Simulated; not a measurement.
# Se6In4S, r2SCAN: a self-consistent calculation at fixed positions

Program: an electronic-structure code (development build), plane waves with its own PAW datasets. The cell is a crystal's, with a point defect. It was generated, and needn't be a real material.

## Input

Lengths are in Å, energies in eV and positions fractional. Keys for the starting density, mixing and convergence are left out.

```yaml
crystal:
  lattice:
    - [6.237613, 3.602665, -0.006643]
    - [-2.075856, 3.596865, 7.0e-05]
    - [-2.085655, 1.19349, 10.037232]
  atoms:
    - { symbol: Se, position: [0.199034, 0.401847, 0.209799] }
    - { symbol: Se, position: [0.691361, 0.904746, 0.190919] }
    - { symbol: Se, position: [0.29758, 0.115213, 0.792427] }
    - { symbol: Se, position: [0.789083, 0.602711, 0.805314] }
    - { symbol: In, position: [0.129563, 0.678217, 0.671516] }
    - { symbol: In, position: [0.612817, 0.176085, 0.666725] }
    - { symbol: In, position: [0.388002, 0.846995, 0.3347] }
    - { symbol: In, position: [0.90156, 0.322108, 0.32981] }
    - { symbol: Se, position: [0.001373, 0.991868, 0.00546] }
    - { symbol: Se, position: [0.505449, 0.499248, 0.01099] }
    - { symbol: S, position: [0.336985, 0.859661, 0.080803] }
kpoints:
  mp_grid: { grid: [3, 5, 2], shift: [0.0, 0.0, 0.0] }
magnetization:
  spin_polarized: false
scf:
  occupations: { method: fermi_dirac, width: 0.0625 }
  lower_state_search: "off"
hamiltonian:
  pseudopotentials: { kind: paw }
  xc: r2scan
total_charge: 1
basis:
  ecutwfc: 500
```

## Result

- Free energy: -56227.2987 eV per cell, -5111.5726 eV per atom (its zero depends on the PAW datasets)
- Energy extrapolated to zero smearing: -56227.2560 eV per cell
- Valence electrons: 153
- k-points at the start of the run: 16
- Spin: not polarised

Electrons near each atom are the smooth valence density's integral over a sphere (radii in Å: Se 1.40, In 1.40, S 1.32). The spheres may overlap, only waves up to 11 Å⁻¹ are summed, and the values aren't ionic charges.

| Atom | Electrons |
|---|---|
| Se 1 | 15.10 |
| Se 2 | 14.90 |
| Se 3 | 14.99 |
| Se 4 | 14.86 |
| In 5 | 11.28 |
| In 6 | 11.28 |
| In 7 | 11.37 |
| In 8 | 11.28 |
| Se 9 | 14.74 |
| Se 10 | 14.94 |
| S 11 | 5.42 |

Long-wave Fourier components of the smooth valence density, as its integral over the cell times exp(-iG·r), in electrons:

| h k l | d, Å | Re | Im |
|---|---|---|---|
| 0 0 1 | 10.036 | 30.3 | -4.06 |
| 1 0 0 | 7.151 | -4.26 | -5.60 |
| 1 0 -1 | 6.187 | 0.01 | -0.06 |
| 1 0 1 | 5.518 | -4.20 | 0.33 |
| 0 0 2 | 5.018 | -36.3 | -6.42 |
| 1 0 -2 | 4.362 | 1.14 | -2.75 |
| 0 1 1 | 4.067 | 2.36 | 2.74 |
| 0 1 0 | 4.067 | 3.19 | 1.80 |
| 1 0 2 | 3.893 | -2.36 | 6.71 |
| 2 0 0 | 3.575 | -11.6 | -1.39 |
| 1 1 0 | 3.573 | -7.01 | -3.53 |
| 1 -1 -1 | 3.572 | -11.8 | -4.65 |
| 0 1 2 | 3.529 | 4.54 | 1.04 |
| 0 1 -1 | 3.528 | 0.31 | 5.64 |

This state isn't known to be the ground state.
